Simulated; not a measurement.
# Te2Pt4S4, B3LYP5: a self-consistent calculation at fixed positions

Program: an electronic-structure code (development build), plane waves with its own PAW datasets. The cell is a known structure type with other elements put in, at an estimated volume. It was generated, and needn't be a real material.

## Input

Lengths are in Å, energies in eV and positions fractional. Keys for the starting density, mixing and convergence are left out.

```yaml
crystal:
  lattice:
    - [0.0, 6.951966, 0.0]
    - [6.951966, 0.0, 0.0]
    - [3.475983, 3.475983, -5.131874]
  atoms:
    - { symbol: Te, position: [0.021, 0.021, 0.958] }
    - { symbol: Te, position: [0.771, 0.271, 0.458] }
    - { symbol: Pt, position: [0.61, 0.41, 0.18] }
    - { symbol: Pt, position: [0.16, 0.46, 0.68] }
    - { symbol: Pt, position: [0.21, 0.41, 0.18] }
    - { symbol: Pt, position: [0.16, 0.86, 0.68] }
    - { symbol: S, position: [0.95, 0.67, 0.66] }
    - { symbol: S, position: [0.42, 0.64, 0.16] }
    - { symbol: S, position: [0.39, 0.67, 0.66] }
    - { symbol: S, position: [0.42, 0.2, 0.16] }
kpoints:
  mp_grid: { grid: [2, 2, 2], shift: [0, 0, 0] }
magnetization:
  spin_polarized: false
scf:
  occupations: { method: fermi_dirac }
hamiltonian:
  pseudopotentials: { kind: paw }
  xc: b3lyp5
basis:
  ecutwfc: 420
```

## Result

The hybrid ran on the mesh above. Its free energy and density were then corrected to a 3×3×4 mesh, by adding the change that a BLYP run showed between the two meshes.

- Free energy: -67705.0061 eV per cell, -6770.5006 eV per atom (its zero depends on the PAW datasets)
- Valence electrons: 128
- k-points at the start of the run: 4
- Spin: not polarised

Electrons near each atom are the smooth valence density's integral over a sphere (radii in Å: Te 1.40, Pt 1.40, S 1.32). The spheres may overlap, only waves up to 11 Å⁻¹ are summed, and the values aren't ionic charges.

| Atom | Electrons |
|---|---|
| Te 1 | 14.17 |
| Te 2 | 14.17 |
| Pt 3 | 17.58 |
| Pt 4 | 17.58 |
| Pt 5 | 17.58 |
| Pt 6 | 17.58 |
| S 7 | 5.98 |
| S 8 | 5.98 |
| S 9 | 5.98 |
| S 10 | 5.98 |

Long-wave Fourier components of the smooth valence density, as its integral over the cell times exp(-iG·r), in electrons:

| h k l | d, Å | Re | Im |
|---|---|---|---|
| 0 1 0 | 5.756 | -25.7 | -16.2 |
| 0 1 1 | 5.756 | -25.7 | 16.2 |
| 1 0 0 | 5.756 | 16.2 | -25.7 |
| 1 0 1 | 5.756 | 16.2 | 25.7 |
| 1 1 0 | 3.550 | 28.3 | 10.4 |
| 1 1 2 | 3.550 | 28.3 | -10.4 |
| 1 -1 1 | 3.550 | 28.3 | -10.4 |
| 1 -1 -1 | 3.550 | 28.3 | 10.4 |
| 0 2 1 | 3.476 | 26.2 | 0.00 |
| 2 0 1 | 3.476 | 26.2 | 0.00 |
| 0 1 2 | 3.070 | 27.3 | 17.2 |
| 0 1 -1 | 3.070 | 27.3 | -17.2 |
| 1 0 2 | 3.070 | -17.2 | 27.3 |
| 1 0 -1 | 3.070 | -17.2 | -27.3 |

This state isn't known to be the ground state.
